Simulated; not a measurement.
# Mg6Ir2, LDA: a self-consistent calculation at fixed positions

Program: an electronic-structure code (development build), plane waves with its own PAW datasets. The cell is a slab in vacuum. It was generated, and needn't be a real material.

## Input

Lengths are in Å, energies in eV and positions fractional. Keys for the starting density, mixing and convergence are left out.

```yaml
crystal:
  lattice:
    - [8.475796, 0.0, 0.0]
    - [-0.000839, 4.689301, 0.0]
    - [0.0, 0.0, 20.08866557]
  atoms:
    - { symbol: Mg, position: [0.596351, 0.250202, 0.42734484] }
    - { symbol: Mg, position: [0.056688, 0.259119, 0.57687583] }
    - { symbol: Mg, position: [0.94121, 0.300537, 0.42312417] }
    - { symbol: Mg, position: [0.392053, 0.317104, 0.57326357] }
    - { symbol: Mg, position: [0.265682, 0.817528, 0.49860938] }
    - { symbol: Mg, position: [0.738864, 0.712069, 0.49067403] }
    - { symbol: Ir, position: [0.265898, 0.222944, 0.44196458] }
    - { symbol: Ir, position: [0.743433, 0.25015, 0.57538381] }
kpoints:
  mp_grid: { grid: [2, 4, 1], shift: [0.5, 0.0, 0.0] }
magnetization:
  spin_polarized: false
scf:
  occupations: { method: fermi_dirac, width: 0.0103 }
  lower_state_search: "off"
hamiltonian:
  pseudopotentials: { kind: paw }
  xc: lda
efield:
  axis: 3
  dipole_correction: true
basis:
  ecutwfc: 420
```

## Result

- Free energy: -34727.6280 eV per cell, -4340.9535 eV per atom (its zero depends on the PAW datasets)
- Energy extrapolated to zero smearing: -34727.6274 eV per cell
- Valence electrons: 94
- k-points at the start of the run: 4
- Spin: not polarised

Electrons near each atom are the smooth valence density's integral over a sphere (radii in Å: Mg 1.40, Ir 1.40). The spheres may overlap, only waves up to 11 Å⁻¹ are summed, and the values aren't ionic charges.

| Atom | Electrons |
|---|---|
| Mg 1 | 8.83 |
| Mg 2 | 8.83 |
| Mg 3 | 8.79 |
| Mg 4 | 8.82 |
| Mg 5 | 9.28 |
| Mg 6 | 8.86 |
| Ir 7 | 15.87 |
| Ir 8 | 15.67 |

Long-wave Fourier components of the smooth valence density, as its integral over the cell times exp(-iG·r), in electrons:

| h k l | d, Å | Re | Im |
|---|---|---|---|
| 0 0 1 | 20.089 | -85.6 | 1.04 |
| 0 0 2 | 10.044 | 63.1 | -1.10 |
| 1 0 0 | 8.476 | -1.33 | -0.34 |
| 1 0 1 | 7.809 | -2.92 | 1.50 |
| 1 0 -1 | 7.809 | 6.07 | 0.50 |
| 0 0 3 | 6.696 | -33.2 | -0.30 |
| 1 0 2 | 6.478 | 5.66 | -3.60 |
| 1 0 -2 | 6.478 | -10.1 | -1.74 |
| 1 0 3 | 5.254 | -6.47 | 5.76 |
| 1 0 -3 | 5.254 | 12.3 | 3.30 |
| 0 0 4 | 5.022 | 3.89 | 2.95 |
| 0 1 0 | 4.689 | -2.70 | -43.5 |
| 0 1 1 | 4.566 | 4.00 | 36.1 |
| 0 1 -1 | 4.566 | 0.29 | 38.5 |

This state isn't known to be the ground state.
